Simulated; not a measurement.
# Si4Dy2, PBE: a self-consistent calculation at fixed positions

Program: an electronic-structure code (development build), plane waves with its own PAW datasets. The cell matches entry 4343677 of the Crystallography Open Database, at 1.027 times its volume per atom.

## Input

Lengths are in Å, energies in eV and positions fractional. Keys for the starting density, mixing and convergence are left out.

```yaml
crystal:
  lattice:
    - [3.86445976, 0.0, 4.15706898]
    - [-1.93222988, 3.34672305, 0.0]
    - [3.86445976, 0.0, -4.15706898]
  atoms:
    - { symbol: Si, position: [0.41665, 0.6667, 0.91665] }
    - { symbol: Si, position: [0.91665, 0.6667, 0.41665] }
    - { symbol: Si, position: [0.0833, 0.3333, 0.5833] }
    - { symbol: Si, position: [0.5833, 0.3333, 0.0833] }
    - { symbol: Dy, position: [0.0, 0.0, 0.0] }
    - { symbol: Dy, position: [0.5, 0.0, 0.5] }
kpoints:
  mp_grid: { grid: [4, 5, 4], shift: [0.0, 0.5, 0.0] }
magnetization:
  spin_polarized: true
scf:
  occupations: { method: fermi_dirac }
hamiltonian:
  pseudopotentials: { kind: paw }
  xc: pbe
basis:
  ecutwfc: 420
```

## Result

- Free energy: -23756.9401 eV per cell, -3959.4900 eV per atom (its zero depends on the PAW datasets)
- Energy extrapolated to zero smearing: -23756.7850 eV per cell
- Valence electrons: 56
- k-points at the start of the run: 42 (the crystal's symmetry wasn't imposed)
- Spin: collinear
- Total spin moment of the cell: about 8.8 μB

Electrons near each atom are the smooth valence density's integral over a sphere (radii in Å: Si 1.40, Dy 1.40). The spheres may overlap, only waves up to 11 Å⁻¹ are summed, and the values aren't ionic charges. The spin moments are the program's own, from other spheres that don't overlap.

| Atom | Electrons | Spin moment, μB |
|---|---|---|
| Si 1 | 3.89 | -0.03 |
| Si 2 | 3.89 | -0.03 |
| Si 3 | 3.89 | -0.03 |
| Si 4 | 3.89 | -0.03 |
| Dy 5 | 17.93 | 4.58 |
| Dy 6 | 17.93 | 4.58 |

Long-wave Fourier components of the smooth valence density, as the integral over the cell of the density times exp(-iG·r), in electrons:

| h k l | d, Å | Re | Im |
|---|---|---|---|
| 1 0 -1 | 4.157 | 22.2 | 0.00 |
| 0 1 0 | 3.347 | 24.2 | 0.00 |
| 1 0 1 | 3.347 | 24.2 | 0.00 |
| 1 -1 1 | 3.347 | 24.2 | 0.00 |
| 1 1 -1 | 2.607 | 23.8 | 0.00 |
| 1 -1 -1 | 2.607 | 23.8 | 0.00 |
| 0 0 2 | 2.607 | 23.8 | 0.00 |
| 0 1 -2 | 2.607 | 23.9 | 0.00 |
| 2 0 0 | 2.607 | 23.8 | 0.00 |
| 2 -1 0 | 2.607 | 23.9 | 0.00 |
| 2 0 -2 | 2.079 | 18.3 | 0.00 |
| 1 1 1 | 1.932 | 16.3 | 0.00 |
| 1 -2 1 | 1.932 | 16.3 | 0.00 |
| 2 -1 2 | 1.932 | 16.3 | 0.00 |

This state isn't known to be the ground state. An open f shell has many self-consistent states, and a run often ends in a higher one.
